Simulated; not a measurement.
# Na4, PBE: a self-consistent calculation at fixed positions

Program: an electronic-structure code (development build), plane waves with its own PAW datasets. The cell is strained, with displaced atoms. It was generated, and needn't be a real material.

## Input

Lengths are in Å, energies in eV and positions fractional. Keys for the starting density, mixing and convergence are left out.

```yaml
crystal:
  lattice:
    - [-4.40847, 0.000532, 4.40888]
    - [4.408243, -0.000178, 4.408652]
    - [-0.000355, 4.409599, 0.000177]
  atoms:
    - { symbol: Na, position: [0.02523, 0.983742, 0.024397] }
    - { symbol: Na, position: [0.046411, 0.495609, 0.427502] }
    - { symbol: Na, position: [0.493597, 0.965215, 0.524035] }
    - { symbol: Na, position: [0.530442, 0.512938, 0.89801] }
kpoints:
  mp_grid: { grid: [3, 3, 4], shift: [0.0, 0.0, 0.5] }
magnetization:
  spin_polarized: false
scf:
  occupations: { method: methfessel_paxton, width: 0.0136 }
  lower_state_search: "off"
hamiltonian:
  pseudopotentials: { kind: paw }
  xc: pbe
basis:
  ecutwfc: 420
```

## Result

- Free energy: -5945.5086 eV per cell, -1486.3772 eV per atom (its zero depends on the PAW datasets)
- Energy extrapolated to zero smearing: -5945.5086 eV per cell
- Valence electrons: 36
- k-points at the start of the run: 18
- Spin: not polarised

Electrons near each atom are the smooth valence density's integral over a sphere (radii in Å: Na 1.40). The spheres may overlap, only waves up to 11 Å⁻¹ are summed, and the values aren't ionic charges.

| Atom | Electrons |
|---|---|
| Na 1 | 8.19 |
| Na 2 | 8.19 |
| Na 3 | 8.20 |
| Na 4 | 8.20 |

Long-wave Fourier components of the smooth valence density, as its integral over the cell times exp(-iG·r), in electrons:

| h k l | d, Å | Re | Im |
|---|---|---|---|
| 1 0 0 | 6.235 | -0.29 | -2.42 |
| 0 1 0 | 6.234 | -0.21 | 3.04 |
| 0 0 1 | 4.410 | -0.73 | 1.17 |
| 1 1 0 | 4.409 | 0.23 | -2.45 |
| 1 -1 0 | 4.408 | 0.20 | 0.93 |
| 1 0 1 | 3.600 | 0.41 | -7.15 |
| 0 1 -1 | 3.600 | 1.38 | 0.97 |
| 0 1 1 | 3.600 | 0.27 | -1.30 |
| 1 0 -1 | 3.600 | 4.05 | 11.3 |
| 1 1 1 | 3.118 | 26.1 | 3.02 |
| 1 -1 1 | 3.118 | 25.0 | -0.56 |
| 1 1 -1 | 3.118 | 22.0 | -6.42 |
| 2 0 0 | 3.117 | 24.9 | -7.76 |
| 1 -1 -1 | 3.117 | 23.1 | -10.2 |

This state isn't known to be the ground state.
